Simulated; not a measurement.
# Se4Ni2Mg, PBE: a self-consistent calculation at fixed positions

Program: an electronic-structure code (development build), plane waves with its own PAW datasets. The cell is a known structure type with other elements put in, then strained and with its atoms displaced. It was generated, and needn't be a real material.

## Input

Lengths are in Å, energies in eV and positions fractional. Keys for the starting density, mixing and convergence are left out.

```yaml
crystal:
  lattice:
    - [0.027355, 5.318666, 0.0586]
    - [5.700584, 0.027355, -0.163882]
    - [3.017065, 2.618268, -5.270658]
  atoms:
    - { symbol: Se, position: [0.394014, 0.354052, 0.758699] }
    - { symbol: Se, position: [0.574778, 0.070913, 0.274124] }
    - { symbol: Se, position: [0.94343, 0.9139, 0.703876] }
    - { symbol: Se, position: [0.130612, 0.613294, 0.210625] }
    - { symbol: Ni, position: [0.717993, 0.309723, 0.476801] }
    - { symbol: Ni, position: [0.449001, 0.564383, 0.956321] }
    - { symbol: Mg, position: [0.98469, 0.964648, 0.045613] }
kpoints:
  mp_grid: { grid: [4, 4, 4], shift: [0.5, 0.0, 0.0] }
magnetization:
  spin_polarized: false
scf:
  occupations: { method: methfessel_paxton, width: 0.0188 }
  lower_state_search: "off"
hamiltonian:
  pseudopotentials: { kind: paw }
  xc: pbe
basis:
  ecutwfc: 420
```

## Result

- Free energy: -35478.1221 eV per cell, -5068.3032 eV per atom (its zero depends on the PAW datasets)
- Energy extrapolated to zero smearing: -35478.1219 eV per cell
- Valence electrons: 110
- k-points at the start of the run: 32
- Spin: not polarised

Electrons near each atom are the smooth valence density's integral over a sphere (radii in Å: Se 1.40, Ni 1.38, Mg 1.40). The spheres may overlap, only waves up to 11 Å⁻¹ are summed, and the values aren't ionic charges.

| Atom | Electrons |
|---|---|
| Se 1 | 15.27 |
| Se 2 | 14.86 |
| Se 3 | 14.85 |
| Se 4 | 15.62 |
| Ni 5 | 17.76 |
| Ni 6 | 17.88 |
| Mg 7 | 9.70 |

Long-wave Fourier components of the smooth valence density, as its integral over the cell times exp(-iG·r), in electrons:

| h k l | d, Å | Re | Im |
|---|---|---|---|
| 0 0 1 | 5.210 | 5.91 | -0.43 |
| 0 1 1 | 5.123 | -5.09 | 18.5 |
| 0 1 0 | 4.878 | -6.91 | -7.45 |
| 1 0 0 | 4.779 | -10.7 | 3.97 |
| 1 0 1 | 4.695 | 0.62 | -25.9 |
| 1 1 1 | 3.907 | 6.51 | 18.3 |
| 1 -1 0 | 3.865 | 5.83 | -2.96 |
| 1 -1 -1 | 3.190 | 22.5 | -29.8 |
| 1 1 2 | 3.162 | 40.7 | -36.5 |
| 1 1 0 | 3.091 | 33.7 | 38.3 |
| 0 1 2 | 3.045 | -2.44 | -14.7 |
| 1 -1 1 | 3.025 | 26.6 | 60.5 |
| 1 0 -1 | 2.938 | -6.37 | -19.1 |
| 0 1 -1 | 2.891 | -9.38 | 23.1 |

This state isn't known to be the ground state.
